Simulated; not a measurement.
# LiCs2F6Ga, PBE: a self-consistent calculation at fixed positions

Program: an electronic-structure code (development build), plane waves with its own PAW datasets. The cell is strained, with displaced atoms. It was generated, and needn't be a real material.

## Input

Lengths are in Å, energies in eV and positions fractional. Keys for the starting density, mixing and convergence are left out.

```yaml
crystal:
  lattice:
    - [3.168864, 5.44298, 0.010781]
    - [-3.147499, 5.430645, -0.003614]
    - [0.011716, 0.003368, 5.116668]
  atoms:
    - { symbol: Li, position: [0.005597, 0.002262, 0.489749] }
    - { symbol: Cs, position: [0.315438, 0.332878, 0.25765] }
    - { symbol: Cs, position: [0.673543, 0.660537, 0.756551] }
    - { symbol: F, position: [0.130948, 0.128759, 0.745441] }
    - { symbol: F, position: [0.726042, 0.125808, 0.773834] }
    - { symbol: F, position: [0.145713, 0.717092, 0.762872] }
    - { symbol: F, position: [0.282155, 0.838603, 0.259007] }
    - { symbol: F, position: [0.85421, 0.843559, 0.248897] }
    - { symbol: F, position: [0.876429, 0.279689, 0.293305] }
    - { symbol: Ga, position: [0.99291, 0.991851, 0.00325] }
kpoints:
  mp_grid: { grid: [4, 4, 4], shift: [0.5, 0.0, 0.0] }
magnetization:
  spin_polarized: false
scf:
  occupations: { method: fermi_dirac }
  lower_state_search: "off"
hamiltonian:
  pseudopotentials: { kind: paw }
  xc: pbe
basis:
  ecutwfc: 420
```

## Result

- Free energy: -20190.3415 eV per cell, -2019.0341 eV per atom (its zero depends on the PAW datasets)
- Energy extrapolated to zero smearing: -20190.3415 eV per cell
- Valence electrons: 76
- k-points at the start of the run: 32
- Spin: not polarised

Electrons near each atom are the smooth valence density's integral over a sphere (radii in Å: Li 1.40, Cs 1.40, F 0.96, Ga 1.40). The spheres may overlap, only waves up to 11 Å⁻¹ are summed, and the values aren't ionic charges.

| Atom | Electrons |
|---|---|
| Li 1 | 4.12 |
| Cs 2 | 6.69 |
| Cs 3 | 6.69 |
| F 4 | 6.71 |
| F 5 | 6.71 |
| F 6 | 6.70 |
| F 7 | 6.69 |
| F 8 | 6.69 |
| F 9 | 6.69 |
| Ga 10 | 12.54 |

Long-wave Fourier components of the smooth valence density, as its integral over the cell times exp(-iG·r), in electrons:

| h k l | d, Å | Re | Im |
|---|---|---|---|
| 1 0 0 | 5.471 | 23.1 | 0.05 |
| 0 1 0 | 5.452 | 20.9 | 2.03 |
| 1 1 0 | 5.437 | 20.9 | 0.47 |
| 0 0 1 | 5.117 | 7.74 | -0.24 |
| 1 0 1 | 3.746 | 5.21 | 0.38 |
| 0 1 -1 | 3.737 | 8.49 | 1.00 |
| 1 1 1 | 3.728 | 7.94 | 5.14 |
| 1 0 -1 | 3.728 | 8.13 | 1.04 |
| 0 1 1 | 3.725 | 8.09 | 3.38 |
| 1 1 -1 | 3.724 | 6.87 | 2.14 |
| 1 -1 0 | 3.158 | 9.31 | 1.67 |
| 2 1 0 | 3.149 | 9.29 | -2.13 |
| 1 2 0 | 3.138 | 8.56 | 2.23 |
| 2 0 0 | 2.736 | -5.57 | 0.93 |

This state isn't known to be the ground state.
